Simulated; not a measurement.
# Nd2Si2Ru2, PBE: a self-consistent calculation at fixed positions

Program: an electronic-structure code (development build), plane waves with its own PAW datasets. The cell is strained, with displaced atoms. It was generated, and needn't be a real material.

## Input

Lengths are in Å, energies in eV and positions fractional. Keys for the starting density, mixing and convergence are left out.

```yaml
crystal:
  lattice:
    - [4.159264, -0.012226, 0.03395]
    - [-0.012226, 4.164904, -0.013561]
    - [0.055063, -0.021994, 6.814468]
  atoms:
    - { symbol: Nd, position: [0.202404, 0.318204, 0.667079] }
    - { symbol: Nd, position: [0.781708, 0.811057, 0.282222] }
    - { symbol: Si, position: [0.294586, 0.248285, 0.200539] }
    - { symbol: Si, position: [0.795622, 0.793835, 0.795709] }
    - { symbol: Ru, position: [0.659119, 0.289912, 0.96751] }
    - { symbol: Ru, position: [0.262496, 0.789633, 0.97158] }
kpoints:
  mp_grid: { grid: [4, 4, 3], shift: [0.0, 0.5, 0.5] }
magnetization:
  spin_polarized: false
scf:
  occupations: { method: fermi_dirac }
  lower_state_search: "off"
hamiltonian:
  pseudopotentials: { kind: paw }
  xc: pbe
basis:
  ecutwfc: 420
```

## Result

- Free energy: -27690.6419 eV per cell, -4615.1070 eV per atom (its zero depends on the PAW datasets)
- Energy extrapolated to zero smearing: -27690.1067 eV per cell
- Valence electrons: 68
- k-points at the start of the run: 24
- Spin: not polarised

Electrons near each atom are the smooth valence density's integral over a sphere (radii in Å: Nd 1.40, Si 1.40, Ru 1.40). The spheres may overlap, only waves up to 11 Å⁻¹ are summed, and the values aren't ionic charges.

| Atom | Electrons |
|---|---|
| Nd 1 | 11.69 |
| Nd 2 | 11.65 |
| Si 3 | 3.81 |
| Si 4 | 3.90 |
| Ru 5 | 15.57 |
| Ru 6 | 15.50 |

Long-wave Fourier components of the smooth valence density, as its integral over the cell times exp(-iG·r), in electrons:

| h k l | d, Å | Re | Im |
|---|---|---|---|
| 0 0 1 | 6.814 | 22.0 | 4.19 |
| 0 1 0 | 4.165 | 0.23 | 0.04 |
| 1 0 0 | 4.159 | -3.02 | -1.69 |
| 1 0 1 | 3.576 | 3.02 | 0.48 |
| 0 1 -1 | 3.564 | -9.46 | 7.61 |
| 0 1 1 | 3.543 | 11.8 | -3.35 |
| 1 0 -1 | 3.525 | -19.4 | 0.38 |
| 0 0 2 | 3.407 | 6.40 | 4.38 |
| 1 -1 0 | 2.951 | -2.79 | -3.63 |
| 1 1 0 | 2.934 | 4.55 | 5.14 |
| 1 -1 1 | 2.724 | -18.1 | -14.5 |
| 1 1 1 | 2.702 | 21.7 | 2.15 |
| 1 -1 -1 | 2.692 | -16.1 | -5.41 |
| 1 1 -1 | 2.688 | 17.4 | -3.76 |

This state isn't known to be the ground state.
